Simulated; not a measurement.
# Se4La2Au2, a composed functional: a self-consistent calculation at fixed positions

Program: an electronic-structure code (development build), plane waves with its own PAW datasets. The cell is a known structure type with other elements put in, then strained and with its atoms displaced. It was generated, and needn't be a real material.

## Input

Lengths are in Å, energies in eV and positions fractional. Keys for the starting density, mixing and convergence are left out.

```yaml
crystal:
  lattice:
    - [4.48841, -0.036774, 0.064264]
    - [-0.036774, 4.384705, -0.01431]
    - [0.13812, -0.030756, 9.422992]
  atoms:
    - { symbol: Se, position: [0.257522, 0.233653, 0.811465] }
    - { symbol: Se, position: [0.737015, 0.748044, 0.181788] }
    - { symbol: La, position: [0.747252, 0.720654, 0.767663] }
    - { symbol: La, position: [0.255722, 0.268614, 0.234912] }
    - { symbol: Se, position: [0.748942, 0.244068, 0.490217] }
    - { symbol: Se, position: [0.25561, 0.749559, 0.49871] }
    - { symbol: Au, position: [0.724048, 0.232607, 0.988509] }
    - { symbol: Au, position: [0.252563, 0.759573, 0.994869] }
kpoints:
  mp_grid: { grid: [4, 4, 2], shift: [0.0, 0.0, 0.5] }
magnetization:
  spin_polarized: false
scf:
  occupations: { method: fermi_dirac }
  lower_state_search: "off"
hamiltonian:
  pseudopotentials: { kind: paw }
  xc: { exchange: slater, correlation: lyp }
basis:
  ecutwfc: 420
```

## Result

- Free energy: -58913.8187 eV per cell, -7364.2273 eV per atom (its zero depends on the PAW datasets)
- Energy extrapolated to zero smearing: -58913.7173 eV per cell
- Valence electrons: 124
- k-points at the start of the run: 16
- Spin: not polarised

Electrons near each atom are the smooth valence density's integral over a sphere (radii in Å: Se 1.40, La 1.40, Au 1.40). The spheres may overlap, only waves up to 11 Å⁻¹ are summed, and the values aren't ionic charges.

| Atom | Electrons |
|---|---|
| Se 1 | 15.01 |
| Se 2 | 14.97 |
| La 3 | 8.21 |
| La 4 | 8.18 |
| Se 5 | 14.77 |
| Se 6 | 14.76 |
| Au 7 | 17.93 |
| Au 8 | 17.91 |

Long-wave Fourier components of the smooth valence density, as its integral over the cell times exp(-iG·r), in electrons:

| h k l | d, Å | Re | Im |
|---|---|---|---|
| 0 0 1 | 9.420 | 19.5 | 1.05 |
| 0 0 2 | 4.710 | 25.6 | 4.54 |
| 1 0 0 | 4.487 | -5.32 | -0.21 |
| 0 1 0 | 4.384 | 2.18 | 0.08 |
| 1 0 1 | 4.097 | 8.72 | 0.73 |
| 1 0 -1 | 4.006 | -14.3 | 0.06 |
| 0 1 -1 | 3.984 | -9.28 | -0.39 |
| 0 1 1 | 3.965 | 13.7 | 1.74 |
| 1 0 2 | 3.296 | 11.0 | 0.42 |
| 0 1 -2 | 3.219 | -13.7 | -0.15 |
| 1 0 -2 | 3.203 | -13.7 | 0.35 |
| 0 1 2 | 3.199 | 19.7 | 2.08 |
| 1 -1 0 | 3.162 | -16.0 | -1.70 |
| 0 0 3 | 3.140 | -21.7 | 0.22 |

This state isn't known to be the ground state.
